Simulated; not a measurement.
# NaC4H12, PBEsol: a self-consistent calculation at fixed positions

Program: an electronic-structure code (development build), plane waves with its own PAW datasets. The system is an isolated atom, molecule or cluster in a periodic box.

## Input

Lengths are in Å, energies in eV and positions fractional. Keys for the starting density, mixing and convergence are left out.

```yaml
crystal:
  lattice:
    - [14.362387, 0.0, 0.0]
    - [0.0, 14.362387, 0.0]
    - [0.0, 0.0, 14.362387]
  atoms:
    - { symbol: Na, position: [0.5, 0.5, 0.5] }
    - { symbol: C, position: [0.600546887, 0.600546887, 0.600546887] }
    - { symbol: H, position: [0.58575897, 0.58575897, 0.673501214] }
    - { symbol: H, position: [0.673501214, 0.58575897, 0.58575897] }
    - { symbol: H, position: [0.58575897, 0.673501214, 0.58575897] }
    - { symbol: C, position: [0.600546887, 0.399453113, 0.399453113] }
    - { symbol: H, position: [0.6442538, 0.3557462, 0.443488445] }
    - { symbol: H, position: [0.556511555, 0.3557462, 0.3557462] }
    - { symbol: H, position: [0.6442538, 0.443488445, 0.3557462] }
    - { symbol: C, position: [0.399453113, 0.600546887, 0.399453113] }
    - { symbol: H, position: [0.3557462, 0.6442538, 0.443488445] }
    - { symbol: H, position: [0.443488445, 0.6442538, 0.3557462] }
    - { symbol: H, position: [0.3557462, 0.556511555, 0.3557462] }
    - { symbol: C, position: [0.399453113, 0.399453113, 0.600546887] }
    - { symbol: H, position: [0.41424103, 0.41424103, 0.673501214] }
    - { symbol: H, position: [0.326498786, 0.41424103, 0.58575897] }
    - { symbol: H, position: [0.41424103, 0.326498786, 0.58575897] }
kpoints:
  mp_grid: { grid: [1, 1, 1], shift: [0.0, 0.0, 0.0] }
magnetization:
  spin_polarized: false
scf:
  occupations: { method: fermi_dirac }
  lower_state_search: "off"
hamiltonian:
  pseudopotentials: { kind: paw }
  xc: pbesol
basis:
  ecutwfc: 420
```

## Result

- Free energy: -2644.7777 eV per cell, -155.5752 eV per atom (its zero depends on the PAW datasets)
- Energy extrapolated to zero smearing: -2644.5696 eV per cell
- Valence electrons: 37
- k-points at the start of the run: 1
- Spin: not polarised

Electrons near each atom are the smooth valence density's integral over a sphere (radii in Å: Na 1.40, C 1.06, H 0.66). The spheres may overlap, only waves up to 11 Å⁻¹ are summed, and the values aren't ionic charges.

| Atom | Electrons |
|---|---|
| Na 1 | 8.37 |
| C 2 | 4.22 |
| H 3 | 0.86 |
| H 4 | 0.86 |
| H 5 | 0.86 |
| C 6 | 4.22 |
| H 7 | 0.86 |
| H 8 | 0.86 |
| H 9 | 0.86 |
| C 10 | 4.22 |
| H 11 | 0.86 |
| H 12 | 0.86 |
| H 13 | 0.86 |
| C 14 | 4.22 |
| H 15 | 0.86 |
| H 16 | 0.86 |
| H 17 | 0.86 |

Long-wave Fourier components of the smooth valence density, as its integral over the cell times exp(-iG·r), in electrons:

| h k l | d, Å | Re | Im |
|---|---|---|---|
| 0 0 1 | 14.362 | -30.0 | -0.02 |
| 0 1 0 | 14.362 | -30.0 | 0.00 |
| 1 0 0 | 14.362 | -30.0 | 0.00 |
| 0 1 1 | 10.156 | 24.5 | 0.00 |
| 0 1 -1 | 10.156 | 24.5 | 0.00 |
| 1 0 1 | 10.156 | 24.5 | 0.00 |
| 1 0 -1 | 10.156 | 24.5 | 0.00 |
| 1 1 0 | 10.156 | 24.5 | 0.00 |
| 1 -1 0 | 10.156 | 24.6 | 0.00 |
| 1 1 1 | 8.292 | -20.4 | -5.61 |
| 1 1 -1 | 8.292 | -20.4 | 5.61 |
| 1 -1 1 | 8.292 | -20.3 | 5.67 |
| 1 -1 -1 | 8.292 | -20.3 | -5.67 |
| 0 0 2 | 7.181 | 14.0 | 0.02 |

This state isn't known to be the ground state.
